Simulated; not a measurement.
# FeSnAg2S4, r2SCAN +U: a self-consistent calculation at fixed positions

Program: an electronic-structure code (development build), plane waves with its own PAW datasets. The cell matches entry 1008963 of the Crystallography Open Database, at 0.981 times its volume per atom.

## Input

Lengths are in Å, energies in eV and positions fractional. Keys for the starting density, mixing and convergence are left out.

```yaml
crystal:
  lattice:
    - [-2.85168408, 2.85168408, 5.44502745]
    - [2.85168408, -2.85168408, 5.44502745]
    - [2.85168408, 2.85168408, -5.44502745]
  atoms:
    - { symbol: Fe, position: [0.0, 0.0, 0.0] }
    - { symbol: Sn, position: [0.5, 0.5, 0.0] }
    - { symbol: Ag, position: [0.25, 0.75, 0.5] }
    - { symbol: Ag, position: [0.75, 0.25, 0.5] }
    - { symbol: S, position: [0.377, 0.377, 0.49] }
    - { symbol: S, position: [0.623, 0.113, 0.0] }
    - { symbol: S, position: [0.887, 0.887, 0.51] }
    - { symbol: S, position: [0.113, 0.623, 0.0] }
kpoints:
  mp_grid: { grid: [4, 4, 5], shift: [0.0, 0.0, 0.0] }
magnetization:
  spin_polarized: true
scf:
  occupations: { method: fermi_dirac }
hamiltonian:
  pseudopotentials: { kind: paw }
  xc: r2scan
  hubbard:
    projectors: all-electron-ortho-atomic
    sites: [{ species: Fe, l: d, u_eff: 3.39 }]
basis:
  ecutwfc: 500
```

## Result

- Free energy: -29357.1202 eV per cell, -3669.6400 eV per atom (its zero depends on the PAW datasets)
- Energy extrapolated to zero smearing: -29357.1174 eV per cell
- Valence electrons: 92
- k-points at the start of the run: 27
- Spin: collinear
- Total spin moment of the cell: about 4.0 μB

Electrons near each atom are the smooth valence density's integral over a sphere (radii in Å: Fe 1.40, Sn 1.40, Ag 1.40, S 1.32). The spheres may overlap, only waves up to 11 Å⁻¹ are summed, and the values aren't ionic charges. The spin moments are the program's own, from other spheres that don't overlap.

| Atom | Electrons | Spin moment, μB |
|---|---|---|
| Fe 1 | 15.07 | 3.55 |
| Sn 2 | 12.17 | 0.00 |
| Ag 3 | 18.33 | 0.02 |
| Ag 4 | 18.33 | 0.02 |
| S 5 | 5.47 | 0.03 |
| S 6 | 5.47 | 0.03 |
| S 7 | 5.47 | 0.03 |
| S 8 | 5.47 | 0.03 |

Eigenvalues of the Hubbard occupation matrices (spin up; spin down):

- Fe 1 3d: 0.99 0.99 0.99 1.00 1.00; 0.05 0.07 0.07 0.14 0.96

Long-wave Fourier components of the smooth valence density, as its integral over the cell times exp(-iG·r), in electrons:

| h k l | d, Å | Re | Im |
|---|---|---|---|
| 1 1 -1 | 5.445 | -9.32 | 0.00 |
| 0 1 0 | 5.052 | 3.16 | 0.00 |
| 0 1 -1 | 5.052 | 3.16 | 0.00 |
| 1 0 0 | 5.052 | 3.16 | 0.00 |
| 1 0 -1 | 5.052 | 3.16 | 0.00 |
| 0 0 1 | 4.033 | -7.23 | 0.00 |
| 1 -1 0 | 4.033 | -7.23 | 0.00 |
| 2 0 -1 | 3.241 | 46.9 | -11.9 |
| 0 2 -1 | 3.241 | 46.9 | -11.9 |
| 1 1 0 | 3.241 | 46.9 | 11.9 |
| 1 1 -2 | 3.241 | 46.9 | 11.9 |
| 1 2 -2 | 3.062 | 2.95 | 0.00 |
| 1 2 -1 | 3.062 | 2.95 | 0.00 |
| 2 1 -2 | 3.062 | 2.95 | 0.00 |

This state isn't known to be the ground state.
